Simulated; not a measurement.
# Co3B2Lu, LDA with spin-orbit coupling: a self-consistent calculation at fixed positions

Program: an electronic-structure code (development build), plane waves with its own PAW datasets. The cell is a crystal's, with a point defect. It was generated, and needn't be a real material.

## Input

Lengths are in Å, energies in eV and positions fractional. Keys for the starting density, mixing and convergence are left out.

```yaml
crystal:
  lattice:
    - [4.880424, 0.026278, -0.062324]
    - [-2.417455, 4.468243, -0.013277]
    - [-0.038144, -0.031405, 3.168549]
  atoms:
    - { symbol: Co, position: [0.015833, 0.003275, 0.00741] }
    - { symbol: B, position: [0.326166, 0.663553, 0.994772] }
    - { symbol: B, position: [0.673409, 0.340339, 0.996553] }
    - { symbol: Co, position: [0.496517, 0.985785, 0.486902] }
    - { symbol: Lu, position: [0.508891, 0.500654, 0.495289] }
    - { symbol: Co, position: [0.989863, 0.48698, 0.501589] }
kpoints:
  mp_grid: { grid: [4, 4, 6], shift: [0.0, 0.0, 0.5] }
magnetization:
  noncollinear: true
  spin_orbit: true
scf:
  occupations: { method: methfessel_paxton, width: 0.2397 }
hamiltonian:
  pseudopotentials: { kind: paw_fr }
  xc: lda
basis:
  ecutwfc: 420
```

## Result

- Free energy: -29993.3816 eV per cell, -4998.8969 eV per atom (its zero depends on the PAW datasets)
- Energy extrapolated to zero smearing: -29993.3794 eV per cell
- Valence electrons: 82
- k-points at the start of the run: 48
- Spin: spinor wavefunctions, with every site's spin moment under 0.01 μB

Electrons near each atom are the smooth valence density's integral over a sphere (radii in Å: Co 1.39, B 1.15, Lu 1.40). The spheres may overlap, only waves up to 11 Å⁻¹ are summed, and the values aren't ionic charges.

| Atom | Electrons |
|---|---|
| Co 1 | 16.18 |
| B 2 | 2.98 |
| B 3 | 3.05 |
| Co 4 | 17.06 |
| Lu 5 | 24.09 |
| Co 6 | 17.30 |

Long-wave Fourier components of the smooth valence density, as its integral over the cell times exp(-iG·r), in electrons:

| h k l | d, Å | Re | Im |
|---|---|---|---|
| 0 1 0 | 4.481 | -8.35 | -0.08 |
| 1 0 0 | 4.303 | -7.96 | 0.31 |
| 1 -1 0 | 4.267 | 3.79 | -1.00 |
| 0 0 1 | 3.167 | -27.8 | -1.99 |
| 0 1 -1 | 2.611 | 26.2 | 0.80 |
| 1 0 -1 | 2.590 | 26.2 | -3.49 |
| 0 1 1 | 2.563 | 26.0 | -1.56 |
| 1 1 0 | 2.559 | 6.29 | -5.33 |
| 1 -1 -1 | 2.558 | 17.9 | -0.91 |
| 1 -2 0 | 2.536 | -1.86 | 0.80 |
| 1 -1 1 | 2.529 | 17.8 | -1.28 |
| 1 0 1 | 2.514 | 25.6 | -1.50 |
| 2 -1 0 | 2.440 | -2.06 | -1.39 |
| 0 2 0 | 2.240 | 44.5 | 3.08 |

A later search on this cell and these settings reached a state 37 meV per atom lower, so the state above isn't the ground state.
